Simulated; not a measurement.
# Ba3In2O6, r2SCAN: a self-consistent calculation at fixed positions

Program: an electronic-structure code (development build), plane waves with its own PAW datasets. The cell is a known structure type with other elements put in, at an estimated volume, with no exact symmetry. It was generated, and needn't be a real material.

## Input

Lengths are in Å, energies in eV and positions fractional. Keys for the starting density, mixing and convergence are left out.

```yaml
crystal:
  lattice:
    - [0.0013736, 4.16405356, -0.01360937]
    - [4.15302415, 0.0013736, -0.00685318]
    - [2.09496221, 2.11798988, -10.78318918]
  atoms:
    - { symbol: Ba, position: [0.488522, 0.494541, 0.004751] }
    - { symbol: Ba, position: [0.262032, 0.28534, 0.356409] }
    - { symbol: Ba, position: [0.636905, 0.690244, 0.636642] }
    - { symbol: In, position: [0.08056, 0.121049, 0.80854] }
    - { symbol: In, position: [0.922645, 0.893274, 0.197361] }
    - { symbol: O, position: [0.624758, 0.027353, 0.810571] }
    - { symbol: O, position: [0.039101, 0.543047, 0.836269] }
    - { symbol: O, position: [0.488425, 0.855839, 0.173364] }
    - { symbol: O, position: [0.929934, 0.389275, 0.17061] }
    - { symbol: O, position: [0.226857, 0.21204, 0.599788] }
    - { symbol: O, position: [0.857774, 0.822159, 0.4033] }
kpoints:
  mp_grid: { grid: [5, 5, 2], shift: [0.0, 0.5, 0.5] }
magnetization:
  spin_polarized: false
scf:
  occupations: { method: gaussian, width: 0.0112 }
  lower_state_search: "off"
hamiltonian:
  pseudopotentials: { kind: paw }
  xc: r2scan
basis:
  ecutwfc: 500
```

## Result

- Free energy: -32536.6210 eV per cell, -2957.8746 eV per atom (its zero depends on the PAW datasets)
- Energy extrapolated to zero smearing: -32536.6210 eV per cell
- Valence electrons: 92
- k-points at the start of the run: 25
- Spin: not polarised

Electrons near each atom are the smooth valence density's integral over a sphere (radii in Å: Ba 1.40, In 1.40, O 0.95). The spheres may overlap, only waves up to 11 Å⁻¹ are summed, and the values aren't ionic charges.

| Atom | Electrons |
|---|---|
| Ba 1 | 7.43 |
| Ba 2 | 7.44 |
| Ba 3 | 7.40 |
| In 4 | 12.08 |
| In 5 | 11.93 |
| O 6 | 5.73 |
| O 7 | 5.77 |
| O 8 | 5.76 |
| O 9 | 5.74 |
| O 10 | 5.60 |
| O 11 | 5.63 |

Long-wave Fourier components of the smooth valence density, as its integral over the cell times exp(-iG·r), in electrons:

| h k l | d, Å | Re | Im |
|---|---|---|---|
| 0 0 1 | 10.773 | 6.95 | -0.41 |
| 0 0 2 | 5.386 | -21.2 | -0.51 |
| 1 0 1 | 4.093 | 6.11 | 0.15 |
| 1 0 0 | 4.083 | 11.9 | 1.35 |
| 0 1 1 | 4.080 | 6.87 | -0.11 |
| 0 1 0 | 4.075 | 8.23 | -0.22 |
| 1 0 2 | 3.613 | -8.84 | 4.79 |
| 0 1 2 | 3.600 | -7.23 | 1.75 |
| 1 0 -1 | 3.592 | -5.40 | 4.55 |
| 0 0 3 | 3.591 | -19.2 | 0.12 |
| 0 1 -1 | 3.590 | -12.1 | 0.70 |
| 1 0 3 | 3.004 | -14.5 | -5.65 |
| 0 1 3 | 2.995 | -13.5 | -3.45 |
| 0 1 -2 | 2.985 | -16.2 | -1.55 |

This state isn't known to be the ground state.
